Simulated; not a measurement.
# Cl6Cs2AuAg, PBE: a self-consistent calculation at fixed positions

Program: an electronic-structure code (development build), plane waves with its own PAW datasets. The system is an isolated atom, molecule or cluster in a periodic box.

## Input

Lengths are in Å, energies in eV and positions fractional. Keys for the starting density, mixing and convergence are left out.

```yaml
crystal:
  lattice:
    - [15.665759, 0.0, 0.0]
    - [0.0, 15.665759, 0.0]
    - [0.0, 0.0, 15.665759]
  atoms:
    - { symbol: Cl, position: [0.5, 0.5, 0.5] }
    - { symbol: Cs, position: [0.339890972, 0.506404361, 0.660109028] }
    - { symbol: Cs, position: [0.660109028, 0.506404361, 0.660109028] }
    - { symbol: Au, position: [0.5, 0.346295333, 0.5] }
    - { symbol: Cl, position: [0.653704667, 0.346295333, 0.5] }
    - { symbol: Cl, position: [0.5, 0.346295333, 0.346295333] }
    - { symbol: Cl, position: [0.5, 0.346295333, 0.653704667] }
    - { symbol: Cl, position: [0.346295333, 0.346295333, 0.5] }
    - { symbol: Ag, position: [0.5, 0.666513389, 0.5] }
    - { symbol: Cl, position: [0.333486611, 0.666513389, 0.5] }
kpoints:
  mp_grid: { grid: [1, 1, 1], shift: [0.0, 0.0, 0.0] }
magnetization:
  spin_polarized: false
scf:
  occupations: { method: gaussian, width: 0.039 }
  lower_state_search: "off"
hamiltonian:
  pseudopotentials: { kind: paw }
  xc: pbe
basis:
  ecutwfc: 420
```

## Result

- Free energy: -38564.9481 eV per cell, -3856.4948 eV per atom (its zero depends on the PAW datasets)
- Energy extrapolated to zero smearing: -38564.9481 eV per cell
- Valence electrons: 98
- k-points at the start of the run: 1
- Spin: not polarised

Electrons near each atom are the smooth valence density's integral over a sphere (radii in Å: Cl 1.28, Cs 1.40, Au 1.40, Ag 1.40). The spheres may overlap, only waves up to 11 Å⁻¹ are summed, and the values aren't ionic charges.

| Atom | Electrons |
|---|---|
| Cl 1 | 6.26 |
| Cs 2 | 6.67 |
| Cs 3 | 6.67 |
| Au 4 | 17.82 |
| Cl 5 | 6.15 |
| Cl 6 | 6.11 |
| Cl 7 | 6.18 |
| Cl 8 | 6.14 |
| Ag 9 | 17.82 |
| Cl 10 | 6.13 |

Long-wave Fourier components of the smooth valence density, as its integral over the cell times exp(-iG·r), in electrons:

| h k l | d, Å | Re | Im |
|---|---|---|---|
| 0 0 1 | 15.666 | -82.0 | 13.6 |
| 0 1 0 | 15.666 | -62.5 | -15.4 |
| 1 0 0 | 15.666 | -78.3 | -6.33 |
| 0 1 1 | 11.077 | 49.8 | -2.73 |
| 0 1 -1 | 11.077 | 50.8 | 23.4 |
| 1 0 1 | 11.077 | 66.7 | -1.01 |
| 1 0 -1 | 11.077 | 66.6 | 13.3 |
| 1 1 0 | 11.077 | 54.0 | 16.5 |
| 1 -1 0 | 11.077 | 43.2 | -10.4 |
| 1 1 1 | 9.045 | -45.4 | -4.49 |
| 1 1 -1 | 9.045 | -45.8 | -18.2 |
| 1 -1 1 | 9.045 | -35.5 | 12.2 |
| 1 -1 -1 | 9.045 | -34.9 | -1.37 |
| 0 0 2 | 7.833 | 50.3 | -13.2 |

This state isn't known to be the ground state.
